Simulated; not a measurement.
# ZrZnCu2CdS, r2SCAN: a self-consistent calculation at fixed positions

Program: an electronic-structure code (development build), plane waves with its own PAW datasets. The cell is a stack of two films. It was generated, and needn't be a real material.

## Input

Lengths are in Å, energies in eV and positions fractional. Keys for the starting density, mixing and convergence are left out.

```yaml
crystal:
  lattice:
    - [4.257564, -0.029878, -0.008622]
    - [2.102906, 3.737705, 0.02431]
    - [-0.015647, 0.059974, 7.697628]
  atoms:
    - { symbol: Zr, position: [0.12824, 0.322384, 0.423337], spin: 0.0 }
    - { symbol: Zn, position: [0.462024, 0.640006, 0.181415], spin: 0.0 }
    - { symbol: Cu, position: [0.118314, 0.314624, 0.073532], spin: 1.0 }
    - { symbol: Cu, position: [0.748055, 0.005568, 0.312401], spin: 1.0 }
    - { symbol: Cd, position: [0.481866, 0.29695, 0.69282], spin: 0.0 }
    - { symbol: S, position: [0.795638, 0.615396, 0.765868], spin: 0.0 }
kpoints:
  mp_grid: { grid: [5, 5, 3], shift: [0.0, 0.0, 0.5] }
magnetization:
  spin_polarized: true
scf:
  occupations: { method: fermi_dirac }
hamiltonian:
  pseudopotentials: { kind: paw }
  xc: r2scan
basis:
  ecutwfc: 500
```

## Result

- Free energy: -29956.0343 eV per cell, -4992.6724 eV per atom (its zero depends on the PAW datasets)
- Energy extrapolated to zero smearing: -29955.9878 eV per cell
- Valence electrons: 88
- k-points at the start of the run: 38
- Spin: collinear, with every site's spin moment under 0.01 μB

Electrons near each atom are the smooth valence density's integral over a sphere (radii in Å: Zr 1.40, Zn 1.40, Cu 1.40, Cd 1.40, S 1.32). The spheres may overlap, only waves up to 11 Å⁻¹ are summed, and the values aren't ionic charges.

| Atom | Electrons |
|---|---|
| Zr 1 | 10.08 |
| Zn 2 | 11.28 |
| Cu 3 | 18.36 |
| Cu 4 | 18.70 |
| Cd 5 | 18.94 |
| S 6 | 5.34 |

Long-wave Fourier components of the smooth valence density, as its integral over the cell times exp(-iG·r), in electrons:

| h k l | d, Å | Re | Im |
|---|---|---|---|
| 0 0 1 | 7.697 | -1.37 | -17.3 |
| 0 0 2 | 3.849 | -18.9 | -12.0 |
| 0 1 0 | 3.752 | -6.71 | -26.7 |
| 1 0 0 | 3.725 | -6.73 | -0.60 |
| 1 1 0 | 3.681 | -13.7 | 14.7 |
| 0 1 1 | 3.393 | -2.27 | -10.2 |
| 1 0 -1 | 3.368 | 3.83 | 0.69 |
| 0 1 -1 | 3.352 | -17.2 | 12.0 |
| 1 0 1 | 3.339 | 11.6 | -22.5 |
| 1 1 1 | 3.326 | -11.3 | -14.9 |
| 1 1 -1 | 3.315 | 0.83 | -19.2 |
| 0 1 2 | 2.707 | -16.3 | 11.9 |
| 1 0 -2 | 2.692 | 38.9 | -25.8 |
| 0 1 -2 | 2.666 | 2.90 | -24.4 |

This state isn't known to be the ground state.
